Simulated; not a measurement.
# In2Te4Ag2, r2SCANh: a self-consistent calculation at fixed positions

Program: an electronic-structure code (development build), plane waves with its own PAW datasets. The cell is strained, with displaced atoms. It was generated, and needn't be a real material.

## Input

Lengths are in Å, energies in eV and positions fractional. Keys for the starting density, mixing and convergence are left out.

```yaml
crystal:
  lattice:
    - [0.035341, 6.48234, 0.179969]
    - [6.533531, 0.035341, -0.00347]
    - [3.287826, 3.083064, -6.162657]
  atoms:
    - { symbol: In, position: [0.492734, 0.47597, 0.005353] }
    - { symbol: In, position: [0.241344, 0.786345, 0.49156] }
    - { symbol: Te, position: [0.359196, 0.387763, 0.732536] }
    - { symbol: Te, position: [0.622008, 0.0973, 0.270737] }
    - { symbol: Te, position: [0.874111, 0.86469, 0.748544] }
    - { symbol: Te, position: [0.112652, 0.629335, 0.228307] }
    - { symbol: Ag, position: [0.962245, 0.992334, 0.041524] }
    - { symbol: Ag, position: [0.784691, 0.248886, 0.458295] }
kpoints:
  mp_grid: { grid: [2, 2, 2], shift: [0, 0, 0] }
magnetization:
  spin_polarized: false
scf:
  occupations: { method: fermi_dirac }
hamiltonian:
  pseudopotentials: { kind: paw }
  xc: r2scanh
basis:
  ecutwfc: 500
```

## Result

The hybrid ran on the mesh above. Its free energy and density were then corrected to a 3×3×3 mesh, by adding the change that an r2SCAN run showed between the two meshes.

- Free energy: -54412.4886 eV per cell, -6801.5611 eV per atom (its zero depends on the PAW datasets)
- Valence electrons: 128
- k-points at the start of the run: 8
- Spin: not polarised

Electrons near each atom are the smooth valence density's integral over a sphere (radii in Å: In 1.40, Te 1.40, Ag 1.40). The spheres may overlap, only waves up to 11 Å⁻¹ are summed, and the values aren't ionic charges.

| Atom | Electrons |
|---|---|
| In 1 | 11.37 |
| In 2 | 11.50 |
| Te 3 | 14.14 |
| Te 4 | 14.31 |
| Te 5 | 14.19 |
| Te 6 | 14.19 |
| Ag 7 | 18.16 |
| Ag 8 | 18.12 |

Long-wave Fourier components of the smooth valence density, as the integral over the cell of the density times exp(-iG·r), in electrons:

| h k l | d, Å | Re | Im |
|---|---|---|---|
| 0 0 1 | 6.244 | -1.56 | -9.55 |
| 1 0 0 | 5.884 | 11.3 | 8.81 |
| 0 1 1 | 5.793 | -1.69 | 0.89 |
| 0 1 0 | 5.785 | 9.02 | -3.61 |
| 1 0 1 | 5.621 | 10.5 | -7.48 |
| 1 1 1 | 4.624 | -0.20 | 2.88 |
| 1 -1 0 | 4.574 | 0.46 | 4.78 |
| 1 1 0 | 3.787 | 42.0 | 45.9 |
| 1 -1 -1 | 3.763 | 42.7 | -43.6 |
| 1 1 2 | 3.649 | 51.0 | -41.2 |
| 1 -1 1 | 3.620 | 43.0 | 43.4 |
| 1 0 -1 | 3.594 | -0.98 | 0.61 |
| 0 1 2 | 3.513 | 14.0 | -7.75 |
| 0 1 -1 | 3.508 | 4.44 | 13.1 |

This state isn't known to be the ground state.
